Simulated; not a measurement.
# Ru4Si4Sm2Sb2Na2Ti2O, r2SCAN: a self-consistent calculation at fixed positions

Program: an electronic-structure code (development build), plane waves with its own PAW datasets. The cell is a stack of two films. It was generated, and needn't be a real material.

## Input

Lengths are in Å, energies in eV and positions fractional. Keys for the starting density, mixing and convergence are left out.

```yaml
crystal:
  lattice:
    - [4.126599, -0.0009, -0.000239]
    - [-0.0009, 4.130432, 0.001314]
    - [-0.001102, 0.006063, 19.041258]
  atoms:
    - { symbol: Ru, position: [0.645785, 0.388439, 0.219895], spin: 2.0 }
    - { symbol: Ru, position: [0.131842, 0.924989, 0.475931], spin: -2.0 }
    - { symbol: Ru, position: [0.108026, 0.87908, 0.224538], spin: 2.0 }
    - { symbol: Ru, position: [0.653745, 0.410981, 0.478872], spin: -2.0 }
    - { symbol: Si, position: [0.11115, 0.384934, 0.161088] }
    - { symbol: Si, position: [0.629643, 0.899349, 0.422158] }
    - { symbol: Si, position: [0.136627, 0.372116, 0.032318] }
    - { symbol: Si, position: [0.637293, 0.883621, 0.287109] }
    - { symbol: Sm, position: [0.63776, 0.918956, 0.099512], spin: 5.0 }
    - { symbol: Sm, position: [0.149778, 0.408863, 0.355512], spin: -5.0 }
    - { symbol: Sb, position: [0.534633, 0.414667, 0.650087] }
    - { symbol: Sb, position: [0.51351, 0.389932, 0.868147] }
    - { symbol: Na, position: [0.007344, 0.868176, 0.91907] }
    - { symbol: Na, position: [0.022813, 0.898526, 0.601322] }
    - { symbol: Ti, position: [0.044377, 0.370361, 0.757534], spin: 1.0 }
    - { symbol: Ti, position: [0.550681, 0.884424, 0.762244], spin: -1.0 }
    - { symbol: O, position: [0.048409, 0.87813, 0.755565] }
kpoints:
  mp_grid: { grid: [4, 4, 1], shift: [0.0, 0.5, 0.0] }
magnetization:
  spin_polarized: true
scf:
  occupations: { method: fermi_dirac }
hamiltonian:
  pseudopotentials: { kind: paw }
  xc: r2scan
basis:
  ecutwfc: 500
```

## Result

- Free energy: -64196.2900 eV per cell, -3776.2524 eV per atom (its zero depends on the PAW datasets)
- Energy extrapolated to zero smearing: -64196.0652 eV per cell
- Valence electrons: 190
- k-points at the start of the run: 8
- Spin: collinear
- Total spin moment of the cell: about 2.6 μB

Electrons near each atom are the smooth valence density's integral over a sphere (radii in Å: Ru 1.40, Si 1.40, Sm 1.40, Sb 1.40, Na 1.40, Ti 1.40, O 0.95). The spheres may overlap, only waves up to 11 Å⁻¹ are summed, and the values aren't ionic charges. The spin moments are the program's own, from other spheres that don't overlap.

| Atom | Electrons | Spin moment, μB |
|---|---|---|
| Ru 1 | 15.54 | 0.01 |
| Ru 2 | 15.31 | 0.57 |
| Ru 3 | 15.53 | 0.00 |
| Ru 4 | 15.16 | 0.69 |
| Si 5 | 4.12 | -0.01 |
| Si 6 | 4.16 | -0.02 |
| Si 7 | 3.11 | 0.09 |
| Si 8 | 3.92 | 0.01 |
| Sm 9 | 13.72 | 5.44 |
| Sm 10 | 13.72 | -5.39 |
| Sb 11 | 13.23 | -0.03 |
| Sb 12 | 13.24 | -0.01 |
| Na 13 | 8.33 | 0.00 |
| Na 14 | 8.45 | 0.00 |
| Ti 15 | 11.01 | 0.30 |
| Ti 16 | 11.01 | 0.23 |
| O 17 | 5.76 | -0.01 |

Long-wave Fourier components of the smooth valence density, as its integral over the cell times exp(-iG·r), in electrons:

| h k l | d, Å | Re | Im |
|---|---|---|---|
| 0 0 1 | 19.041 | -17.6 | -4.82 |
| 0 0 2 | 9.521 | -24.5 | 1.32 |
| 0 0 3 | 6.347 | -29.9 | -6.60 |
| 0 0 4 | 4.760 | 14.6 | 20.5 |
| 0 1 0 | 4.130 | -2.35 | -1.23 |
| 1 0 0 | 4.127 | 0.75 | 3.41 |
| 0 1 1 | 4.037 | 9.39 | 2.71 |
| 0 1 -1 | 4.036 | 7.51 | 7.90 |
| 1 0 -1 | 4.033 | -7.81 | 14.7 |
| 1 0 1 | 4.033 | -7.98 | 0.94 |
| 0 0 5 | 3.808 | -5.54 | -16.3 |
| 0 1 2 | 3.790 | 16.3 | -9.09 |
| 0 1 -2 | 3.788 | 0.69 | 16.6 |
| 1 0 -2 | 3.786 | -12.7 | -5.45 |

A later search on this cell and these settings reached a state 1.6 meV per atom lower, so the state above isn't the ground state. An open f shell has many self-consistent states, and a run often ends in a higher one.
